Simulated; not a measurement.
# Ca2Br2F2, RPBE: a self-consistent calculation at fixed positions

Program: an electronic-structure code (development build), plane waves with its own PAW datasets. The cell is a known structure type with other elements put in, at an estimated volume. It was generated, and needn't be a real material.

## Input

Lengths are in Å, energies in eV and positions fractional. Keys for the starting density, mixing and convergence are left out.

```yaml
crystal:
  lattice:
    - [4.003306, 0.0, 0.0]
    - [0.0, 4.003306, 0.0]
    - [0.0, 0.0, 7.009384]
  atoms:
    - { symbol: Ca, position: [0.25, 0.25, 0.1962] }
    - { symbol: Ca, position: [0.75, 0.75, 0.8038] }
    - { symbol: Br, position: [0.25, 0.25, 0.6432] }
    - { symbol: Br, position: [0.75, 0.75, 0.3568] }
    - { symbol: F, position: [0.75, 0.25, 0.0] }
    - { symbol: F, position: [0.25, 0.75, 0.0] }
kpoints:
  mp_grid: { grid: [5, 5, 3], shift: [0.0, 0.0, 0.5] }
magnetization:
  spin_polarized: false
scf:
  occupations: { method: fermi_dirac }
  lower_state_search: "off"
hamiltonian:
  pseudopotentials: { kind: paw }
  xc: rpbe
basis:
  ecutwfc: 420
```

## Result

- Free energy: -10853.8631 eV per cell, -1808.9772 eV per atom (its zero depends on the PAW datasets)
- Energy extrapolated to zero smearing: -10853.8631 eV per cell
- Valence electrons: 48
- k-points at the start of the run: 12
- Spin: not polarised

Electrons near each atom are the smooth valence density's integral over a sphere (radii in Å: Ca 1.40, Br 1.40, F 0.96). The spheres may overlap, only waves up to 11 Å⁻¹ are summed, and the values aren't ionic charges.

| Atom | Electrons |
|---|---|
| Ca 1 | 8.38 |
| Ca 2 | 8.38 |
| Br 3 | 6.19 |
| Br 4 | 6.19 |
| F 5 | 6.73 |
| F 6 | 6.73 |

Long-wave Fourier components of the smooth valence density, as its integral over the cell times exp(-iG·r), in electrons:

| h k l | d, Å | Re | Im |
|---|---|---|---|
| 0 0 1 | 7.009 | 11.8 | 0.00 |
| 0 0 2 | 3.505 | 0.38 | 0.00 |
| 0 1 1 | 3.476 | -6.00 | 0.00 |
| 0 1 -1 | 3.476 | 6.00 | 0.00 |
| 1 0 1 | 3.476 | -6.00 | 0.00 |
| 1 0 -1 | 3.476 | 6.00 | 0.00 |
| 1 1 0 | 2.831 | -5.12 | 0.00 |
| 1 -1 0 | 2.831 | 5.12 | 0.00 |
| 0 1 2 | 2.637 | -10.5 | 0.00 |
| 0 1 -2 | 2.637 | 10.5 | 0.00 |
| 1 0 2 | 2.637 | -10.5 | 0.00 |
| 1 0 -2 | 2.637 | 10.5 | 0.00 |
| 1 1 1 | 2.625 | 9.62 | 0.00 |
| 1 1 -1 | 2.625 | 9.62 | 0.00 |

This state isn't known to be the ground state.
